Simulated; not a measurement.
# Cl8N8Ti8, r2SCAN: a self-consistent calculation at fixed positions

Program: an electronic-structure code (development build), plane waves with its own PAW datasets. The cell is a slab in vacuum. It was generated, and needn't be a real material.

## Input

Lengths are in Å, energies in eV and positions fractional. Keys for the starting density, mixing and convergence are left out.

```yaml
crystal:
  lattice:
    - [3.910937, 0.0, 0.0]
    - [-0.011163, -7.602703, 0.0]
    - [0.0, 0.0, 21.942327]
  atoms:
    - { symbol: Cl, position: [0.984582, 0.330926, 0.036554] }
    - { symbol: Cl, position: [0.023287, 0.337247, 0.188996] }
    - { symbol: Cl, position: [0.998338, 0.347746, 0.336905] }
    - { symbol: Cl, position: [0.022771, 0.342468, 0.48529] }
    - { symbol: Cl, position: [0.495753, 0.676012, 0.111796] }
    - { symbol: Cl, position: [0.532191, 0.682204, 0.259276] }
    - { symbol: Cl, position: [0.510438, 0.685793, 0.409131] }
    - { symbol: Cl, position: [0.522046, 0.680171, 0.563805] }
    - { symbol: "N", position: [0.014864, 0.967966, 0.033903] }
    - { symbol: "N", position: [0.991824, 0.946711, 0.186856] }
    - { symbol: "N", position: [0.018256, 0.953791, 0.340145] }
    - { symbol: "N", position: [0.00985, 0.965284, 0.489147] }
    - { symbol: "N", position: [0.492606, 0.055009, 0.107352] }
    - { symbol: "N", position: [0.498982, 0.056781, 0.261151] }
    - { symbol: "N", position: [0.519448, 0.077847, 0.413164] }
    - { symbol: "N", position: [0.505383, 0.055319, 0.560834] }
    - { symbol: Ti, position: [0.009277, 0.102618, 0.110537] }
    - { symbol: Ti, position: [0.978144, 0.108505, 0.262032] }
    - { symbol: Ti, position: [0.015477, 0.105788, 0.414053] }
    - { symbol: Ti, position: [0.990886, 0.11073, 0.562094] }
    - { symbol: Ti, position: [0.495053, 0.904261, 0.042704] }
    - { symbol: Ti, position: [0.50383, 0.902331, 0.186862] }
    - { symbol: Ti, position: [0.491882, 0.907396, 0.336766] }
    - { symbol: Ti, position: [0.521388, 0.917091, 0.487304] }
kpoints:
  mp_grid: { grid: [5, 3, 1], shift: [0.5, 0.5, 0.0] }
magnetization:
  spin_polarized: false
scf:
  occupations: { method: fermi_dirac, width: 0.1379 }
  lower_state_search: "off"
hamiltonian:
  pseudopotentials: { kind: paw }
  xc: r2scan
basis:
  ecutwfc: 500
```

## Result

- Free energy: -31819.1072 eV per cell, -1325.7961 eV per atom (its zero depends on the PAW datasets)
- Energy extrapolated to zero smearing: -31819.0910 eV per cell
- Valence electrons: 192
- k-points at the start of the run: 8
- Spin: not polarised

Electrons near each atom are the smooth valence density's integral over a sphere (radii in Å: Cl 1.28, N 1.02, Ti 1.40). The spheres may overlap, only waves up to 11 Å⁻¹ are summed, and the values aren't ionic charges.

| Atom | Electrons |
|---|---|
| Cl 1 | 6.22 |
| Cl 2 | 6.27 |
| Cl 3 | 6.25 |
| Cl 4 | 6.24 |
| Cl 5 | 6.29 |
| Cl 6 | 6.30 |
| Cl 7 | 6.29 |
| Cl 8 | 6.20 |
| N 9 | 4.87 |
| N 10 | 5.04 |
| N 11 | 5.05 |
| N 12 | 5.09 |
| N 13 | 5.12 |
| N 14 | 5.06 |
| N 15 | 5.03 |
| N 16 | 4.92 |
| Ti 17 | 11.64 |
| Ti 18 | 11.50 |
| Ti 19 | 11.76 |
| Ti 20 | 11.21 |
| Ti 21 | 11.53 |
| Ti 22 | 11.64 |
| Ti 23 | 11.63 |
| Ti 24 | 11.67 |

Long-wave Fourier components of the smooth valence density, as its integral over the cell times exp(-iG·r), in electrons:

| h k l | d, Å | Re | Im |
|---|---|---|---|
| 0 0 1 | 21.942 | -29.5 | -92.1 |
| 0 0 2 | 10.971 | 24.5 | -18.0 |
| 0 1 0 | 7.603 | 81.5 | -3.88 |
| 0 0 3 | 7.314 | -16.2 | -12.6 |
| 0 1 1 | 7.184 | -12.8 | -35.5 |
| 0 1 -1 | 7.184 | -12.2 | 42.3 |
| 0 1 2 | 6.249 | 11.9 | -10.1 |
| 0 1 -2 | 6.249 | 11.6 | 5.91 |
| 0 0 4 | 5.486 | 7.41 | -23.5 |
| 0 1 3 | 5.271 | -7.40 | -5.50 |
| 0 1 -3 | 5.271 | -8.38 | 7.59 |
| 0 1 4 | 4.449 | 2.85 | -10.7 |
| 0 1 -4 | 4.449 | 4.96 | 11.1 |
| 0 0 5 | 4.388 | -0.72 | -1.78 |

This state isn't known to be the ground state.
